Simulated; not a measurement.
# Hg4Li2Cl10, r2SCAN: a self-consistent calculation at fixed positions

Program: an electronic-structure code (development build), plane waves with its own PAW datasets. The cell is a known structure type with other elements put in, at an estimated volume, with no exact symmetry. It was generated, and needn't be a real material.

## Input

Lengths are in Å, energies in eV and positions fractional. Keys for the starting density, mixing and convergence are left out.

```yaml
crystal:
  lattice:
    - [7.54436452, 0.06520828, -0.02722229]
    - [0.08918227, 6.802947, -0.13853175]
    - [-0.1175102, -0.20113593, 8.32722736]
  atoms:
    - { symbol: Hg, position: [0.509981, 0.992013, 0.188915] }
    - { symbol: Hg, position: [0.02566, 0.480934, 0.46738] }
    - { symbol: Hg, position: [0.567247, 0.036283, 0.712254] }
    - { symbol: Hg, position: [0.910754, 0.536334, 0.921099] }
    - { symbol: Li, position: [0.343985, 0.562809, 0.900126] }
    - { symbol: Li, position: [0.098467, 0.036139, 0.816507] }
    - { symbol: Cl, position: [0.513874, 0.505547, 0.43943] }
    - { symbol: Cl, position: [0.008216, 0.974377, 0.158397] }
    - { symbol: Cl, position: [0.145012, 0.725106, 0.714395] }
    - { symbol: Cl, position: [0.875544, 0.243309, 0.692179] }
    - { symbol: Cl, position: [0.694557, 0.7681, 0.444403] }
    - { symbol: Cl, position: [0.325944, 0.200038, 0.441192] }
    - { symbol: Cl, position: [0.186521, 0.679271, 0.153011] }
    - { symbol: Cl, position: [0.816742, 0.250317, 0.184879] }
    - { symbol: Cl, position: [0.331156, 0.236284, 0.928415] }
    - { symbol: Cl, position: [0.615914, 0.759627, 0.943913] }
kpoints:
  mp_grid: { grid: [3, 3, 2], shift: [0.0, 0.0, 0.5] }
magnetization:
  spin_polarized: false
scf:
  occupations: { method: gaussian, width: 0.1577 }
  lower_state_search: "off"
hamiltonian:
  pseudopotentials: { kind: paw }
  xc: r2scan
basis:
  ecutwfc: 500
```

## Result

- Free energy: -66566.2638 eV per cell, -4160.3915 eV per atom (its zero depends on the PAW datasets)
- Energy extrapolated to zero smearing: -66566.2049 eV per cell
- Valence electrons: 156
- k-points at the start of the run: 9
- Spin: not polarised

Electrons near each atom are the smooth valence density's integral over a sphere (radii in Å: Hg 1.40, Li 1.40, Cl 1.28). The spheres may overlap, only waves up to 11 Å⁻¹ are summed, and the values aren't ionic charges.

| Atom | Electrons |
|---|---|
| Hg 1 | 18.38 |
| Hg 2 | 18.42 |
| Hg 3 | 18.41 |
| Hg 4 | 18.42 |
| Li 5 | 2.79 |
| Li 6 | 2.73 |
| Cl 7 | 6.05 |
| Cl 8 | 6.07 |
| Cl 9 | 6.24 |
| Cl 10 | 6.18 |
| Cl 11 | 6.10 |
| Cl 12 | 6.08 |
| Cl 13 | 6.12 |
| Cl 14 | 6.08 |
| Cl 15 | 6.22 |
| Cl 16 | 6.19 |

Long-wave Fourier components of the smooth valence density, as its integral over the cell times exp(-iG·r), in electrons:

| h k l | d, Å | Re | Im |
|---|---|---|---|
| 0 0 1 | 8.321 | 3.80 | 3.78 |
| 1 0 0 | 7.542 | -0.16 | 10.3 |
| 0 1 0 | 6.797 | 0.25 | -0.13 |
| 1 0 -1 | 5.636 | 5.60 | -0.60 |
| 1 0 1 | 5.542 | -7.19 | 8.70 |
| 0 1 -1 | 5.382 | 6.68 | 13.7 |
| 0 1 1 | 5.153 | 11.2 | 3.80 |
| 1 1 0 | 5.103 | -51.3 | 5.22 |
| 1 -1 0 | 4.997 | -49.4 | 1.42 |
| 1 1 -1 | 4.439 | 7.29 | -0.54 |
| 1 -1 1 | 4.325 | 2.52 | -16.1 |
| 1 1 1 | 4.266 | -1.77 | -10.3 |
| 1 -1 -1 | 4.244 | -4.82 | -4.80 |
| 0 0 2 | 4.160 | -0.45 | 3.73 |

This state isn't known to be the ground state.
